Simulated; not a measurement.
# CsP3Zn4, r2SCAN: a self-consistent calculation at fixed positions

Program: an electronic-structure code (development build), plane waves with its own PAW datasets. The cell is strained, with displaced atoms. It was generated, and needn't be a real material.

## Input

Lengths are in Å, energies in eV and positions fractional. Keys for the starting density, mixing and convergence are left out.

```yaml
crystal:
  lattice:
    - [4.114694, 0.057581, -0.177348]
    - [0.057581, 4.160813, -0.049599]
    - [-0.448551, -0.125446, 10.245613]
  atoms:
    - { symbol: Cs, position: [0.989312, 0.033731, 0.499907] }
    - { symbol: P, position: [0.499992, 0.50616, 0.277078] }
    - { symbol: P, position: [0.475072, 0.50239, 0.730975] }
    - { symbol: P, position: [0.005067, 0.990095, 0.994673] }
    - { symbol: Zn, position: [0.01622, 0.511898, 0.174608] }
    - { symbol: Zn, position: [0.508781, 0.033886, 0.158558] }
    - { symbol: Zn, position: [0.97051, 0.487507, 0.842301] }
    - { symbol: Zn, position: [0.518588, 0.008609, 0.841402] }
kpoints:
  mp_grid: { grid: [5, 4, 2], shift: [0.5, 0.5, 0.5] }
magnetization:
  spin_polarized: false
scf:
  occupations: { method: fermi_dirac, width: 0.0666 }
  lower_state_search: "off"
hamiltonian:
  pseudopotentials: { kind: paw }
  xc: r2scan
basis:
  ecutwfc: 500
```

## Result

- Free energy: -21268.8738 eV per cell, -2658.6092 eV per atom (its zero depends on the PAW datasets)
- Energy extrapolated to zero smearing: -21268.8738 eV per cell
- Valence electrons: 72
- k-points at the start of the run: 20
- Spin: not polarised

Electrons near each atom are the smooth valence density's integral over a sphere (radii in Å: Cs 1.40, P 1.39, Zn 1.40). The spheres may overlap, only waves up to 11 Å⁻¹ are summed, and the values aren't ionic charges.

| Atom | Electrons |
|---|---|
| Cs 1 | 6.68 |
| P 2 | 4.73 |
| P 3 | 4.69 |
| P 4 | 4.57 |
| Zn 5 | 11.37 |
| Zn 6 | 11.30 |
| Zn 7 | 11.39 |
| Zn 8 | 11.38 |

Long-wave Fourier components of the smooth valence density, as its integral over the cell times exp(-iG·r), in electrons:

| h k l | d, Å | Re | Im |
|---|---|---|---|
| 0 0 1 | 10.215 | 19.4 | -0.41 |
| 0 0 2 | 5.107 | -16.1 | 1.68 |
| 0 1 0 | 4.159 | 1.35 | -3.30 |
| 1 0 0 | 4.102 | 1.50 | 2.21 |
| 1 0 -1 | 3.925 | 0.67 | 1.52 |
| 0 1 -1 | 3.882 | -0.11 | -1.07 |
| 0 1 1 | 3.822 | 0.01 | 0.35 |
| 1 0 1 | 3.698 | -3.96 | 0.62 |
| 0 0 3 | 3.405 | -34.9 | 2.92 |
| 1 0 -2 | 3.342 | 11.6 | -1.05 |
| 0 1 -2 | 3.261 | 11.3 | 0.98 |
| 0 1 2 | 3.190 | 10.6 | -0.63 |
| 1 0 2 | 3.071 | 4.54 | 0.51 |
| 1 1 0 | 2.959 | -24.3 | 2.78 |

This state isn't known to be the ground state.
